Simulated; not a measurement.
# O4Tm2Zn2, PBE: a self-consistent calculation at fixed positions

Program: an electronic-structure code (development build), plane waves with its own PAW datasets. The cell is disordered. It was generated, and needn't be a real material.

## Input

Lengths are in Å, energies in eV and positions fractional. Keys for the starting density, mixing and convergence are left out.

```yaml
crystal:
  lattice:
    - [3.765757, -0.258033, -0.180432]
    - [-0.201117, 4.025711, -0.121747]
    - [0.083281, -0.409686, 6.356995]
  atoms:
    - { symbol: O, position: [0.58922, 0.504961, 0.187522] }
    - { symbol: O, position: [0.627277, 0.751148, 0.746043] }
    - { symbol: O, position: [0.468056, 0.86045, 0.389827] }
    - { symbol: O, position: [0.712156, 0.635071, 0.508321] }
    - { symbol: Tm, position: [0.857585, 0.297085, 0.879807] }
    - { symbol: Tm, position: [0.079373, 0.264036, 0.348204] }
    - { symbol: Zn, position: [0.314825, 0.817252, 0.058343] }
    - { symbol: Zn, position: [0.166181, 0.835353, 0.639507] }
kpoints:
  mp_grid: { grid: [5, 5, 3], shift: [0.0, 0.5, 0.5] }
magnetization:
  spin_polarized: false
scf:
  occupations: { method: fermi_dirac }
  lower_state_search: "off"
hamiltonian:
  pseudopotentials: { kind: paw }
  xc: pbe
basis:
  ecutwfc: 420
```

## Result

- Free energy: -34723.2394 eV per cell, -4340.4049 eV per atom (its zero depends on the PAW datasets)
- Energy extrapolated to zero smearing: -34722.8989 eV per cell
- Valence electrons: 94
- k-points at the start of the run: 38
- Spin: not polarised

Electrons near each atom are the smooth valence density's integral over a sphere (radii in Å: O 0.95, Tm 1.40, Zn 1.40). The spheres may overlap, only waves up to 11 Å⁻¹ are summed, and the values aren't ionic charges.

| Atom | Electrons |
|---|---|
| O 1 | 5.64 |
| O 2 | 5.70 |
| O 3 | 5.70 |
| O 4 | 5.68 |
| Tm 5 | 21.11 |
| Tm 6 | 21.10 |
| Zn 7 | 11.69 |
| Zn 8 | 12.18 |

Long-wave Fourier components of the smooth valence density, as its integral over the cell times exp(-iG·r), in electrons:

| h k l | d, Å | Re | Im |
|---|---|---|---|
| 0 0 1 | 6.336 | -1.50 | -1.13 |
| 0 1 0 | 3.985 | -3.07 | -5.71 |
| 1 0 0 | 3.750 | 14.1 | -1.59 |
| 0 1 -1 | 3.535 | 4.91 | -8.10 |
| 1 0 -1 | 3.288 | 10.3 | 5.27 |
| 0 1 1 | 3.232 | -11.1 | -2.93 |
| 1 0 1 | 3.170 | -17.7 | 11.6 |
| 0 0 2 | 3.168 | -2.02 | 17.8 |
| 1 -1 0 | 2.911 | -13.3 | 13.9 |
| 1 -1 1 | 2.686 | -8.60 | -13.0 |
| 0 1 -2 | 2.609 | -33.7 | 13.1 |
| 1 -1 -1 | 2.606 | -26.8 | 11.7 |
| 1 1 0 | 2.581 | 9.49 | -41.2 |
| 1 1 -1 | 2.472 | 19.8 | -13.0 |

This state isn't known to be the ground state.
